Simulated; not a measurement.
# LuP2, PBE with spin-orbit coupling: a self-consistent calculation at fixed positions

Program: an electronic-structure code (development build), plane waves with its own PAW datasets. The cell is a known structure type with other elements put in, at an estimated volume. It was generated, and needn't be a real material.

## Input

Lengths are in Å, energies in eV and positions fractional. Keys for the starting density, mixing and convergence are left out.

```yaml
crystal:
  lattice:
    - [3.670233, 0.0, 0.0]
    - [-1.835117, 3.178519, 0.0]
    - [0.0, 0.0, 4.663495]
  atoms:
    - { symbol: Lu, position: [0.0, 0.0, 0.0] }
    - { symbol: P, position: [0.3333, 0.6667, 0.26628] }
    - { symbol: P, position: [0.6667, 0.3333, 0.73372] }
kpoints:
  mp_grid: { grid: [6, 6, 4], shift: [0.0, 0.0, 0.5] }
magnetization:
  noncollinear: true
  spin_orbit: true
scf:
  occupations: { method: fermi_dirac, width: 0.0423 }
hamiltonian:
  pseudopotentials: { kind: paw_fr }
  xc: pbe
basis:
  ecutwfc: 420
```

## Result

- Free energy: -16260.0391 eV per cell, -5420.0130 eV per atom (its zero depends on the PAW datasets)
- Energy extrapolated to zero smearing: -16260.0320 eV per cell
- Valence electrons: 35
- k-points at the start of the run: 42
- Spin: spinor wavefunctions, with every site's spin moment under 0.01 μB

Electrons near each atom are the smooth valence density's integral over a sphere (radii in Å: Lu 1.40, P 1.39). The spheres may overlap, only waves up to 11 Å⁻¹ are summed, and the values aren't ionic charges.

| Atom | Electrons |
|---|---|
| Lu 1 | 23.61 |
| P 2 | 4.60 |
| P 3 | 4.60 |

Long-wave Fourier components of the smooth valence density, as its integral over the cell times exp(-iG·r), in electrons:

| h k l | d, Å | Re | Im |
|---|---|---|---|
| 0 0 1 | 4.663 | 20.4 | 0.00 |
| 1 0 0 | 3.179 | 15.8 | 0.00 |
| 0 1 0 | 3.179 | 15.8 | 0.00 |
| 1 -1 0 | 3.179 | 15.8 | 0.00 |
| 0 1 1 | 2.627 | 18.0 | 0.00 |
| 0 1 -1 | 2.627 | 13.7 | 0.00 |
| 1 0 1 | 2.627 | 13.7 | 0.00 |
| 1 0 -1 | 2.627 | 18.0 | 0.00 |
| 1 -1 1 | 2.627 | 18.0 | 0.00 |
| 1 -1 -1 | 2.627 | 13.7 | 0.00 |
| 0 0 2 | 2.332 | 12.8 | 0.00 |
| 0 1 2 | 1.880 | 12.0 | 0.00 |
| 0 1 -2 | 1.880 | 11.9 | 0.00 |
| 1 0 2 | 1.880 | 11.9 | 0.00 |

This state isn't known to be the ground state.
